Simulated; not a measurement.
# Sr4Pd4In2, r2SCAN: a self-consistent calculation at fixed positions

Program: an electronic-structure code (development build), plane waves with its own PAW datasets. The cell is strained, with displaced atoms. It was generated, and needn't be a real material.

## Input

Lengths are in Å, energies in eV and positions fractional. Keys for the starting density, mixing and convergence are left out.

```yaml
crystal:
  lattice:
    - [-0.008079, 6.204668, -0.005139]
    - [5.343826, -3.109354, 0.005776]
    - [1.995496, 0.004243, -8.244287]
  atoms:
    - { symbol: Sr, position: [0.500967, 0.728485, 0.620155] }
    - { symbol: Sr, position: [0.784245, 0.301045, 0.855733] }
    - { symbol: Sr, position: [0.523147, 0.311032, 0.343277] }
    - { symbol: Sr, position: [0.224365, 0.695702, 0.154647] }
    - { symbol: Pd, position: [0.235108, 0.234362, 0.006692] }
    - { symbol: Pd, position: [0.041971, 0.788307, 0.489175] }
    - { symbol: Pd, position: [0.730539, 0.741853, 0.992328] }
    - { symbol: Pd, position: [0.965642, 0.237117, 0.494329] }
    - { symbol: In, position: [0.141501, 0.024845, 0.733268] }
    - { symbol: In, position: [0.866967, 0.007845, 0.236911] }
kpoints:
  mp_grid: { grid: [4, 4, 3], shift: [0.0, 0.5, 0.5] }
magnetization:
  spin_polarized: false
scf:
  occupations: { method: fermi_dirac }
  lower_state_search: "off"
hamiltonian:
  pseudopotentials: { kind: paw }
  xc: r2scan
basis:
  ecutwfc: 500
```

## Result

- Free energy: -53393.6817 eV per cell, -5339.3682 eV per atom (its zero depends on the PAW datasets)
- Energy extrapolated to zero smearing: -53393.6136 eV per cell
- Valence electrons: 138
- k-points at the start of the run: 24
- Spin: not polarised

Electrons near each atom are the smooth valence density's integral over a sphere (radii in Å: Sr 1.40, Pd 1.40, In 1.40). The spheres may overlap, only waves up to 11 Å⁻¹ are summed, and the values aren't ionic charges.

| Atom | Electrons |
|---|---|
| Sr 1 | 8.02 |
| Sr 2 | 7.99 |
| Sr 3 | 8.02 |
| Sr 4 | 8.00 |
| Pd 5 | 17.27 |
| Pd 6 | 17.26 |
| Pd 7 | 17.21 |
| Pd 8 | 17.27 |
| In 9 | 11.52 |
| In 10 | 11.59 |

Long-wave Fourier components of the smooth valence density, as its integral over the cell times exp(-iG·r), in electrons:

| h k l | d, Å | Re | Im |
|---|---|---|---|
| 0 0 1 | 8.245 | -1.14 | -3.32 |
| 1 -1 0 | 5.333 | 31.8 | 2.72 |
| 1 0 0 | 5.319 | 32.0 | -0.10 |
| 0 1 0 | 5.191 | 18.3 | -2.10 |
| 0 1 1 | 4.947 | -4.26 | -0.05 |
| 1 -1 -1 | 4.743 | 17.2 | 0.67 |
| 1 0 1 | 4.740 | -15.7 | 0.94 |
| 1 -1 1 | 4.253 | 27.5 | 2.22 |
| 1 0 -1 | 4.241 | -22.9 | 2.62 |
| 0 0 2 | 4.123 | 32.1 | -0.69 |
| 0 1 -1 | 3.991 | -5.13 | -2.05 |
| 0 1 2 | 3.676 | 6.52 | -0.97 |
| 1 0 2 | 3.469 | 1.80 | 1.02 |
| 1 -1 -2 | 3.468 | 2.76 | 4.11 |

This state isn't known to be the ground state.
